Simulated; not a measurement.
# Yb2Cu2Pd6, r2SCAN: a self-consistent calculation at fixed positions

Program: an electronic-structure code (development build), plane waves with its own PAW datasets. The cell is a known structure type with other elements put in, then strained and with its atoms displaced. It was generated, and needn't be a real material.

## Input

Lengths are in Å, energies in eV and positions fractional. Keys for the starting density, mixing and convergence are left out.

```yaml
crystal:
  lattice:
    - [-0.051884, 4.129969, 0.079869]
    - [5.567156, -2.137844, -0.085455]
    - [2.865949, -0.186102, -7.617122]
  atoms:
    - { symbol: Yb, position: [0.978344, 0.905708, 0.540789] }
    - { symbol: Yb, position: [0.965915, 0.991454, 0.004716] }
    - { symbol: Cu, position: [0.377935, 0.791885, 0.778416] }
    - { symbol: Cu, position: [0.576409, 0.197411, 0.163874] }
    - { symbol: Pd, position: [0.754912, 0.479963, 0.918274] }
    - { symbol: Pd, position: [0.190119, 0.47508, 0.173719] }
    - { symbol: Pd, position: [0.242275, 0.481955, 0.629116] }
    - { symbol: Pd, position: [0.765627, 0.50462, 0.351887] }
    - { symbol: Pd, position: [0.381794, 0.738342, 0.332806] }
    - { symbol: Pd, position: [0.625891, 0.203655, 0.714821] }
kpoints:
  mp_grid: { grid: [5, 4, 3], shift: [0.0, 0.5, 0.0] }
magnetization:
  spin_polarized: false
scf:
  occupations: { method: cold, width: 0.0111 }
  lower_state_search: standard
hamiltonian:
  pseudopotentials: { kind: paw }
  xc: r2scan
basis:
  ecutwfc: 500
```

## Result

- Free energy: -82788.0106 eV per cell, -8278.8011 eV per atom (its zero depends on the PAW datasets)
- Energy extrapolated to zero smearing: -82788.0106 eV per cell
- Valence electrons: 194
- k-points at the start of the run: 30
- Spin: not polarised

Electrons near each atom are the smooth valence density's integral over a sphere (radii in Å: Yb 1.40, Cu 1.40, Pd 1.40). The spheres may overlap, only waves up to 11 Å⁻¹ are summed, and the values aren't ionic charges.

| Atom | Electrons |
|---|---|
| Yb 1 | 22.03 |
| Yb 2 | 21.98 |
| Cu 3 | 19.03 |
| Cu 4 | 19.24 |
| Pd 5 | 17.64 |
| Pd 6 | 17.62 |
| Pd 7 | 17.61 |
| Pd 8 | 17.63 |
| Pd 9 | 17.96 |
| Pd 10 | 17.65 |

Long-wave Fourier components of the smooth valence density, as its integral over the cell times exp(-iG·r), in electrons:

| h k l | d, Å | Re | Im |
|---|---|---|---|
| 0 0 1 | 7.589 | 2.08 | 1.19 |
| 0 1 1 | 5.237 | 1.71 | -5.87 |
| 0 1 0 | 5.170 | -10.3 | 7.92 |
| 1 -1 0 | 3.846 | -16.2 | -3.90 |
| 1 0 0 | 3.819 | -1.47 | 4.15 |
| 0 0 2 | 3.795 | -12.5 | -12.8 |
| 0 1 2 | 3.773 | -5.31 | -6.49 |
| 0 1 -1 | 3.699 | 12.0 | -33.4 |
| 1 -1 -1 | 3.693 | -0.33 | -2.69 |
| 1 0 1 | 3.553 | 1.69 | 12.1 |
| 1 0 -1 | 3.286 | -3.26 | 12.5 |
| 1 -1 1 | 3.218 | -5.32 | -4.94 |
| 1 -1 -2 | 2.964 | 42.3 | -9.36 |
| 1 0 2 | 2.833 | 33.9 | 9.87 |

This state isn't known to be the ground state.
